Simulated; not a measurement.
# PtNLi, a composed functional: a self-consistent calculation at fixed positions

Program: an electronic-structure code (development build), plane waves with its own PAW datasets. The cell is a known structure type with other elements put in, at an estimated volume. It was generated, and needn't be a real material.

## Input

Lengths are in Å, energies in eV and positions fractional. Keys for the starting density, mixing and convergence are left out.

```yaml
crystal:
  lattice:
    - [1.965349, 3.404081, 0.0]
    - [-1.965349, 3.404081, 0.0]
    - [0.0, 0.0, 3.70268]
  atoms:
    - { symbol: Pt, position: [0.6667, 0.6666, 0.0] }
    - { symbol: "N", position: [0.6667, 0.6666, 0.5] }
    - { symbol: Li, position: [0.0, 0.0, 0.5] }
kpoints:
  mp_grid: { grid: [5, 5, 5], shift: [0.0, 0.0, 0.5] }
magnetization:
  spin_polarized: false
scf:
  occupations: { method: fermi_dirac, width: 0.0263 }
  lower_state_search: "off"
hamiltonian:
  pseudopotentials: { kind: paw }
  xc: { exchange: slater, correlation: lda }
basis:
  ecutwfc: 420
```

## Result

- Free energy: -12820.6300 eV per cell, -4273.5433 eV per atom (its zero depends on the PAW datasets)
- Energy extrapolated to zero smearing: -12820.6292 eV per cell
- Valence electrons: 26
- k-points at the start of the run: 27
- Spin: not polarised

Electrons near each atom are the smooth valence density's integral over a sphere (radii in Å: Pt 1.40, N 1.02, Li 1.40). The spheres may overlap, only waves up to 11 Å⁻¹ are summed, and the values aren't ionic charges.

| Atom | Electrons |
|---|---|
| Pt 1 | 17.42 |
| N 2 | 5.00 |
| Li 3 | 2.74 |

Long-wave Fourier components of the smooth valence density, as its integral over the cell times exp(-iG·r), in electrons:

| h k l | d, Å | Re | Im |
|---|---|---|---|
| 0 0 1 | 3.703 | 6.96 | 0.00 |
| 0 1 0 | 3.404 | -5.83 | 13.4 |
| 1 1 0 | 3.404 | -5.82 | -13.4 |
| 1 0 0 | 3.404 | -5.82 | 13.4 |
| 0 1 1 | 2.506 | -4.72 | 5.28 |
| 0 1 -1 | 2.506 | -4.72 | 5.28 |
| 1 1 1 | 2.506 | -4.72 | -5.28 |
| 1 1 -1 | 2.506 | -4.72 | -5.28 |
| 1 0 1 | 2.506 | -4.72 | 5.28 |
| 1 0 -1 | 2.506 | -4.72 | 5.28 |
| 1 2 0 | 1.965 | 9.48 | 0.01 |
| 1 -1 0 | 1.965 | 9.48 | -0.01 |
| 2 1 0 | 1.965 | 9.48 | 0.00 |
| 0 0 2 | 1.851 | 8.86 | 0.00 |

This state isn't known to be the ground state.
